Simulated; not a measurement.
# Ba2Cd2Sb2F2, PBE: a self-consistent calculation at fixed positions

Program: an electronic-structure code (development build), plane waves with its own PAW datasets. The cell is strained, with displaced atoms. It was generated, and needn't be a real material.

## Input

Lengths are in Å, energies in eV and positions fractional. Keys for the starting density, mixing and convergence are left out.

```yaml
crystal:
  lattice:
    - [4.595321, -0.003758, 0.005433]
    - [-0.003758, 4.58682, 0.001178]
    - [0.011556, 0.002506, 9.734863]
  atoms:
    - { symbol: Ba, position: [0.248962, 0.305811, 0.372648] }
    - { symbol: Ba, position: [0.710988, 0.744405, 0.644227] }
    - { symbol: Cd, position: [0.300014, 0.749826, 0.982247] }
    - { symbol: Cd, position: [0.778126, 0.280546, 0.979832] }
    - { symbol: Sb, position: [0.242435, 0.250456, 0.822876] }
    - { symbol: Sb, position: [0.728632, 0.750342, 0.204676] }
    - { symbol: F, position: [0.257045, 0.764126, 0.502233] }
    - { symbol: F, position: [0.797494, 0.189887, 0.517715] }
kpoints:
  mp_grid: { grid: [4, 4, 2], shift: [0.0, 0.0, 0.5] }
magnetization:
  spin_polarized: false
scf:
  occupations: { method: fermi_dirac }
  lower_state_search: "off"
hamiltonian:
  pseudopotentials: { kind: paw }
  xc: pbe
basis:
  ecutwfc: 420
```

## Result

- Free energy: -43001.5072 eV per cell, -5375.1884 eV per atom (its zero depends on the PAW datasets)
- Energy extrapolated to zero smearing: -43001.4915 eV per cell
- Valence electrons: 104
- k-points at the start of the run: 16
- Spin: not polarised

Electrons near each atom are the smooth valence density's integral over a sphere (radii in Å: Ba 1.40, Cd 1.40, Sb 1.40, F 0.96). The spheres may overlap, only waves up to 11 Å⁻¹ are summed, and the values aren't ionic charges.

| Atom | Electrons |
|---|---|
| Ba 1 | 7.38 |
| Ba 2 | 7.39 |
| Cd 3 | 18.76 |
| Cd 4 | 18.77 |
| Sb 5 | 13.30 |
| Sb 6 | 13.13 |
| F 7 | 6.71 |
| F 8 | 6.71 |

Long-wave Fourier components of the smooth valence density, as its integral over the cell times exp(-iG·r), in electrons:

| h k l | d, Å | Re | Im |
|---|---|---|---|
| 0 0 1 | 9.735 | 23.0 | 5.05 |
| 0 0 2 | 4.867 | 26.3 | 9.53 |
| 1 0 0 | 4.595 | -3.04 | 0.00 |
| 0 1 0 | 4.587 | -2.50 | 1.08 |
| 1 0 1 | 4.159 | 8.69 | 0.40 |
| 1 0 -1 | 4.152 | -14.9 | -1.31 |
| 0 1 1 | 4.150 | 9.12 | -0.68 |
| 0 1 -1 | 4.149 | -18.1 | -2.71 |
| 1 0 2 | 3.345 | 22.0 | -1.72 |
| 0 1 2 | 3.339 | 20.2 | -4.72 |
| 1 0 -2 | 3.337 | -20.8 | -4.34 |
| 0 1 -2 | 3.337 | -20.0 | 0.26 |
| 1 -1 0 | 3.249 | -11.4 | 11.5 |
| 0 0 3 | 3.245 | 5.33 | 15.4 |

This state isn't known to be the ground state.
